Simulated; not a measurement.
# SrCrO3, HSE06: a self-consistent calculation at fixed positions

Program: an electronic-structure code (development build), plane waves with its own PAW datasets. The cell is a known structure type with other elements put in, at an estimated volume. It was generated, and needn't be a real material.

## Input

Lengths are in Å, energies in eV and positions fractional. Keys for the starting density, mixing and convergence are left out.

```yaml
crystal:
  lattice:
    - [3.831684, 0.0, 0.0]
    - [0.0, 3.831684, 0.0]
    - [0.0, 0.0, 3.831684]
  atoms:
    - { symbol: Sr, position: [0.0, 0.0, 0.0] }
    - { symbol: Cr, position: [0.5, 0.5, 0.5], spin: 3.0 }
    - { symbol: O, position: [0.5, 0.5, 0.0] }
    - { symbol: O, position: [0.0, 0.5, 0.5] }
    - { symbol: O, position: [0.5, 0.0, 0.5] }
kpoints:
  mp_grid: { grid: [5, 5, 5], shift: [0, 0, 0] }
magnetization:
  spin_polarized: true
scf:
  occupations: { method: fermi_dirac }
hamiltonian:
  pseudopotentials: { kind: paw }
  xc: hse06
basis:
  ecutwfc: 420
```

## Result

- Free energy: -8629.4281 eV per cell, -1725.8856 eV per atom (its zero depends on the PAW datasets)
- Energy extrapolated to zero smearing: -8629.4259 eV per cell
- Valence electrons: 42
- k-points at the start of the run: 10
- Spin: collinear
- Total spin moment of the cell: about 2.0 μB

Electrons near each atom are the smooth valence density's integral over a sphere (radii in Å: Sr 1.40, Cr 1.40, O 0.95). The spheres may overlap, only waves up to 11 Å⁻¹ are summed, and the values aren't ionic charges. The spin moments are the program's own, from other spheres that don't overlap.

| Atom | Electrons | Spin moment, μB |
|---|---|---|
| Sr 1 | 8.07 | 0.00 |
| Cr 2 | 14.53 | 1.69 |
| O 3 | 5.77 | 0.00 |
| O 4 | 5.77 | 0.00 |
| O 5 | 5.77 | 0.00 |

Long-wave Fourier components of the smooth valence density, as its integral over the cell times exp(-iG·r), in electrons:

| h k l | d, Å | Re | Im |
|---|---|---|---|
| 0 0 1 | 3.832 | -9.59 | 0.00 |
| 0 1 0 | 3.832 | -9.59 | 0.00 |
| 1 0 0 | 3.832 | -9.59 | 0.00 |
| 0 1 1 | 2.709 | 8.38 | 0.00 |
| 0 1 -1 | 2.709 | 8.30 | 0.00 |
| 1 0 1 | 2.709 | 8.30 | 0.00 |
| 1 0 -1 | 2.709 | 8.38 | 0.00 |
| 1 1 0 | 2.709 | 8.30 | 0.00 |
| 1 -1 0 | 2.709 | 8.38 | 0.00 |
| 1 1 1 | 2.212 | 6.10 | 0.00 |
| 1 1 -1 | 2.212 | 6.10 | 0.00 |
| 1 -1 1 | 2.212 | 6.10 | 0.00 |
| 1 -1 -1 | 2.212 | 6.07 | 0.00 |
| 0 0 2 | 1.916 | 16.8 | 0.00 |

This state isn't known to be the ground state. A hybrid can settle in a wrong state on a partly filled d or f shell, so these values are doubtful.
